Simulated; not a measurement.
# Se4Sm2, a composed functional: a self-consistent calculation at fixed positions

Program: an electronic-structure code (development build), plane waves with its own PAW datasets. The cell is a known structure type with other elements put in, at an estimated volume. It was generated, and needn't be a real material.

## Input

Lengths are in Å, energies in eV and positions fractional. Keys for the starting density, mixing and convergence are left out.

```yaml
crystal:
  lattice:
    - [4.178293, 0.0, 0.0]
    - [0.0, 4.178293, 0.0]
    - [0.0, 0.0, 8.537143]
  atoms:
    - { symbol: Se, position: [0.0, 0.0, 0.0], spin: 0.0 }
    - { symbol: Se, position: [0.5, 0.5, 0.0], spin: 0.0 }
    - { symbol: Se, position: [0.5, 0.0, 0.63], spin: 0.0 }
    - { symbol: Se, position: [0.0, 0.5, 0.37], spin: 0.0 }
    - { symbol: Sm, position: [0.5, 0.0, 0.27], spin: 5.0 }
    - { symbol: Sm, position: [0.0, 0.5, 0.73], spin: 5.0 }
kpoints:
  mp_grid: { grid: [4, 4, 2], shift: [0.0, 0.0, 0.5] }
magnetization:
  spin_polarized: true
scf:
  occupations: { method: fermi_dirac, width: 0.0255 }
hamiltonian:
  pseudopotentials: { kind: paw }
  xc: { exchange: { pbe: 0.33, rpw86: 0.67 }, correlation: pbe }
basis:
  ecutwfc: 420
```

## Result

- Free energy: -38546.2813 eV per cell, -6424.3802 eV per atom (its zero depends on the PAW datasets)
- Energy extrapolated to zero smearing: -38546.2684 eV per cell
- Valence electrons: 96
- k-points at the start of the run: 6
- Spin: collinear
- Total spin moment of the cell: about 10.5 μB

Electrons near each atom are the smooth valence density's integral over a sphere (radii in Å: Se 1.40, Sm 1.40). The spheres may overlap, only waves up to 11 Å⁻¹ are summed, and the values aren't ionic charges. The spin moments are the program's own, from other spheres that don't overlap.

| Atom | Electrons | Spin moment, μB |
|---|---|---|
| Se 1 | 14.89 | -0.06 |
| Se 2 | 14.89 | -0.06 |
| Se 3 | 15.04 | -0.14 |
| Se 4 | 15.04 | -0.14 |
| Sm 5 | 13.67 | 5.38 |
| Sm 6 | 13.67 | 5.38 |

Long-wave Fourier components of the smooth valence density, as its integral over the cell times exp(-iG·r), in electrons:

| h k l | d, Å | Re | Im |
|---|---|---|---|
| 0 0 1 | 8.537 | 5.79 | 0.00 |
| 0 0 2 | 4.269 | 2.29 | 0.00 |
| 0 1 1 | 3.753 | 0.00 | -2.56 |
| 0 1 -1 | 3.753 | 0.00 | 2.56 |
| 1 0 1 | 3.753 | 0.00 | 2.56 |
| 1 0 -1 | 3.753 | 0.00 | -2.56 |
| 0 1 2 | 2.986 | 0.00 | -17.5 |
| 0 1 -2 | 2.986 | 0.00 | 17.5 |
| 1 0 2 | 2.986 | 0.00 | 17.5 |
| 1 0 -2 | 2.986 | 0.00 | -17.5 |
| 1 1 0 | 2.954 | -17.2 | 0.00 |
| 1 -1 0 | 2.954 | -17.2 | 0.00 |
| 0 0 3 | 2.846 | 43.0 | 0.00 |
| 1 1 1 | 2.792 | 37.0 | 0.00 |

This state isn't known to be the ground state. An open f shell has many self-consistent states, and a run often ends in a higher one.
